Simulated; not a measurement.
# O2Bi2Te2S, r2SCAN: a self-consistent calculation at fixed positions

Program: an electronic-structure code (development build), plane waves with its own PAW datasets. The cell is a stack of two films. It was generated, and needn't be a real material.

## Input

Lengths are in Å, energies in eV and positions fractional. Keys for the starting density, mixing and convergence are left out.

```yaml
crystal:
  lattice:
    - [3.207411, -0.040205, 0.036637]
    - [1.638521, -2.916406, 0.071911]
    - [0.231344, -0.390755, 20.863526]
  atoms:
    - { symbol: O, position: [0.026441, 0.728113, 0.029396] }
    - { symbol: O, position: [0.359378, 0.08028, 0.054868] }
    - { symbol: Bi, position: [0.442355, 0.23574, 0.892722] }
    - { symbol: Bi, position: [0.09374, 0.845967, 0.581569] }
    - { symbol: Te, position: [0.832116, 0.538344, 0.169675] }
    - { symbol: Te, position: [0.40088, 0.238208, 0.407757] }
    - { symbol: S, position: [0.775533, 0.548564, 0.732476] }
kpoints:
  mp_grid: { grid: [6, 6, 1], shift: [0.5, 0.0, 0.5] }
magnetization:
  spin_polarized: false
scf:
  occupations: { method: fermi_dirac }
  lower_state_search: "off"
hamiltonian:
  pseudopotentials: { kind: paw }
  xc: r2scan
basis:
  ecutwfc: 500
```

## Result

- Free energy: -40842.4188 eV per cell, -5834.6313 eV per atom (its zero depends on the PAW datasets)
- Energy extrapolated to zero smearing: -40842.3174 eV per cell
- Valence electrons: 80
- k-points at the start of the run: 18
- Spin: not polarised

Electrons near each atom are the smooth valence density's integral over a sphere (radii in Å: O 0.95, Bi 1.40, Te 1.40, S 1.32). The spheres may overlap, only waves up to 11 Å⁻¹ are summed, and the values aren't ionic charges.

| Atom | Electrons |
|---|---|
| O 1 | 5.20 |
| O 2 | 5.20 |
| Bi 3 | 12.67 |
| Bi 4 | 12.69 |
| Te 5 | 13.83 |
| Te 6 | 13.91 |
| S 7 | 4.81 |

Long-wave Fourier components of the smooth valence density, as its integral over the cell times exp(-iG·r), in electrons:

| h k l | d, Å | Re | Im |
|---|---|---|---|
| 0 0 1 | 20.849 | 3.92 | -3.27 |
| 0 0 2 | 10.425 | 12.8 | -4.30 |
| 0 0 3 | 6.950 | -8.42 | -1.34 |
| 0 0 4 | 5.212 | -21.2 | 8.89 |
| 0 0 5 | 4.170 | 16.9 | 4.27 |
| 0 0 6 | 3.475 | -16.8 | -22.5 |
| 0 0 7 | 2.978 | 16.0 | -21.2 |
| 0 1 0 | 2.894 | -2.33 | -5.32 |
| 0 1 1 | 2.881 | -6.89 | 6.00 |
| 0 1 -1 | 2.852 | -2.72 | -6.76 |
| 1 1 0 | 2.833 | -12.9 | 10.2 |
| 1 1 1 | 2.822 | -14.8 | 6.77 |
| 0 1 2 | 2.816 | 33.7 | 1.80 |
| 1 1 -1 | 2.794 | -4.74 | -13.1 |

This state isn't known to be the ground state.
